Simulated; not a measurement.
# F6MnSn, PBE: a self-consistent calculation at fixed positions

Program: an electronic-structure code (development build), plane waves with its own PAW datasets. The cell is a crystal's, with a point defect. It was generated, and needn't be a real material.

## Input

Lengths are in Å, energies in eV and positions fractional. Keys for the starting density, mixing and convergence are left out.

```yaml
crystal:
  lattice:
    - [2.753712, 4.698364, -0.025651]
    - [-2.713705, 4.675266, -0.028299]
    - [-0.011029, -3.151672, 4.784204]
  atoms:
    - { symbol: F, position: [0.967716, 0.981164, 0.984609] }
    - { symbol: Mn, position: [0.471578, 0.505215, 0.486017] }
    - { symbol: F, position: [0.393793, 0.834549, 0.23152] }
    - { symbol: Sn, position: [0.03178, 0.421145, 0.272032] }
    - { symbol: F, position: [0.782592, 0.994918, 0.206667] }
    - { symbol: F, position: [0.549284, 0.185525, 0.684686] }
    - { symbol: F, position: [0.990631, 0.562859, 0.770759] }
    - { symbol: F, position: [0.1971, 0.987198, 0.795765] }
kpoints:
  mp_grid: { grid: [4, 4, 4], shift: [0.0, 0.5, 0.0] }
magnetization:
  spin_polarized: false
scf:
  occupations: { method: fermi_dirac }
  lower_state_search: "off"
hamiltonian:
  pseudopotentials: { kind: paw }
  xc: pbe
total_charge: -2
basis:
  ecutwfc: 420
```

## Result

- Free energy: -14752.4996 eV per cell, -1844.0625 eV per atom (its zero depends on the PAW datasets)
- Energy extrapolated to zero smearing: -14752.3235 eV per cell
- Valence electrons: 73
- k-points at the start of the run: 32
- Spin: not polarised

Electrons near each atom are the smooth valence density's integral over a sphere (radii in Å: F 0.96, Mn 1.40, Sn 1.40). The spheres may overlap, only waves up to 11 Å⁻¹ are summed, and the values aren't ionic charges.

| Atom | Electrons |
|---|---|
| F 1 | 6.62 |
| Mn 2 | 14.15 |
| F 3 | 6.63 |
| Sn 4 | 12.18 |
| F 5 | 6.62 |
| F 6 | 6.62 |
| F 7 | 6.63 |
| F 8 | 6.61 |

Long-wave Fourier components of the smooth valence density, as its integral over the cell times exp(-iG·r), in electrons:

| h k l | d, Å | Re | Im |
|---|---|---|---|
| 0 0 1 | 4.766 | -5.18 | -5.24 |
| 1 0 0 | 4.493 | 2.81 | -4.61 |
| 1 1 -1 | 4.468 | 1.20 | -5.83 |
| 0 1 0 | 4.461 | -2.67 | -1.03 |
| 1 0 -1 | 3.959 | 16.3 | 4.03 |
| 0 1 -1 | 3.942 | 17.7 | 0.69 |
| 1 1 0 | 3.899 | 6.01 | 3.54 |
| 1 1 -2 | 2.858 | 16.3 | 4.45 |
| 1 0 1 | 2.847 | 19.7 | 1.45 |
| 0 1 1 | 2.837 | 21.2 | 6.25 |
| 1 -1 0 | 2.734 | -1.40 | 3.20 |
| 2 1 -1 | 2.723 | 0.60 | 0.83 |
| 1 2 -1 | 2.703 | 0.36 | 0.04 |
| 1 0 -2 | 2.454 | -16.4 | -4.80 |

This state isn't known to be the ground state.
